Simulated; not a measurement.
# N2Te2Er2, LDA +U with spin-orbit coupling: a self-consistent calculation at fixed positions

Program: an electronic-structure code (development build), plane waves with its own PAW datasets. The cell is a known structure type with other elements put in, then strained and with its atoms displaced. It was generated, and needn't be a real material.

## Input

Lengths are in Å, energies in eV and positions fractional. Keys for the starting density, mixing and convergence are left out.

```yaml
crystal:
  lattice:
    - [3.950958, -0.006879, 0.002208]
    - [-0.006879, 3.954921, 0.005109]
    - [0.004281, 0.009904, 7.660107]
  atoms:
    - { symbol: "N", position: [0.029924, 0.991346, 0.991621] }
    - { symbol: "N", position: [0.49109, 0.564502, 0.007552] }
    - { symbol: Te, position: [0.513182, 0.024982, 0.634289] }
    - { symbol: Te, position: [0.013793, 0.491209, 0.373345] }
    - { symbol: Er, position: [0.458018, 0.02426, 0.170104], spin: 3, spin_axis: [0.00056, 0.00129, 1.0] }
    - { symbol: Er, position: [0.054127, 0.46762, 0.850092], spin: 3, spin_axis: [0.00056, 0.00129, 1.0] }
kpoints:
  mp_grid: { grid: [5, 5, 3], shift: [0.0, 0.5, 0.5] }
magnetization:
  noncollinear: true
  spin_orbit: true
scf:
  occupations: { method: fermi_dirac, width: 0.1494 }
hamiltonian:
  pseudopotentials: { kind: paw_fr }
  xc: lda
  hubbard:
    projectors: all-electron-ortho-atomic
    sites: [{ species: Er, l: f, u: 3.48, j: 0.69 }]
basis:
  ecutwfc: 420
```

## Result

- Free energy: -38164.8041 eV per cell, -6360.8007 eV per atom (its zero depends on the PAW datasets)
- Energy extrapolated to zero smearing: -38164.6269 eV per cell
- Valence electrons: 86
- k-points at the start of the run: 75
- Spin: spinor wavefunctions
- Total spin moment of the cell: about (-1.7, -1.5, 3.6) μB

Electrons near each atom are the smooth valence density's integral over a sphere (radii in Å: N 1.02, Te 1.40, Er 1.40). The spheres may overlap, only waves up to 11 Å⁻¹ are summed, and the values aren't ionic charges. The spin moments are the program's own, under a smooth weight round each atom that overlaps its neighbours', so an atom can show some of a neighbour's spin and they needn't add up to the total.

| Atom | Electrons | Spin moment (x, y, z), μB |
|---|---|---|
| N 1 | 4.72 | -0.01, -0.01, -0.03 |
| N 2 | 4.69 | -0.01, -0.01, -0.04 |
| Te 3 | 14.06 | 0.01, 0.00, -0.01 |
| Te 4 | 14.09 | 0.01, 0.00, -0.01 |
| Er 5 | 20.07 | -1.36, -1.28, 1.40 |
| Er 6 | 20.16 | -0.34, -0.20, 2.29 |

Eigenvalues of the Hubbard occupation matrices (spin and orbital together):

- Er 5 4f: 0.02 0.02 0.06 0.99 0.99 1.00 1.00 1.00 1.00 1.00 1.00 1.00 1.00 1.00
- Er 6 4f: 0.01 0.03 0.05 0.99 0.99 0.99 1.00 1.00 1.00 1.00 1.00 1.00 1.00 1.00

Long-wave Fourier components of the smooth valence density, as its integral over the cell times exp(-iG·r), in electrons:

| h k l | d, Å | Re | Im |
|---|---|---|---|
| 0 0 1 | 7.660 | 11.4 | -0.87 |
| 0 1 0 | 3.955 | 0.35 | -6.56 |
| 1 0 0 | 3.951 | -0.43 | -11.0 |
| 0 0 2 | 3.830 | -7.46 | 1.92 |
| 0 1 1 | 3.518 | 0.53 | -10.2 |
| 1 0 1 | 3.513 | 0.36 | 4.34 |
| 0 1 -1 | 3.510 | -2.22 | 10.6 |
| 1 0 -1 | 3.510 | 1.65 | -16.3 |
| 1 -1 0 | 2.800 | -35.6 | 2.81 |
| 1 1 0 | 2.790 | -38.2 | 1.15 |
| 0 1 2 | 2.755 | -3.54 | -36.9 |
| 1 0 2 | 2.752 | 6.70 | 43.5 |
| 1 0 -2 | 2.748 | 1.04 | -38.6 |
| 0 1 -2 | 2.748 | -3.80 | 44.0 |

This state isn't known to be the ground state. An open f shell has many self-consistent states, and a run often ends in a higher one.
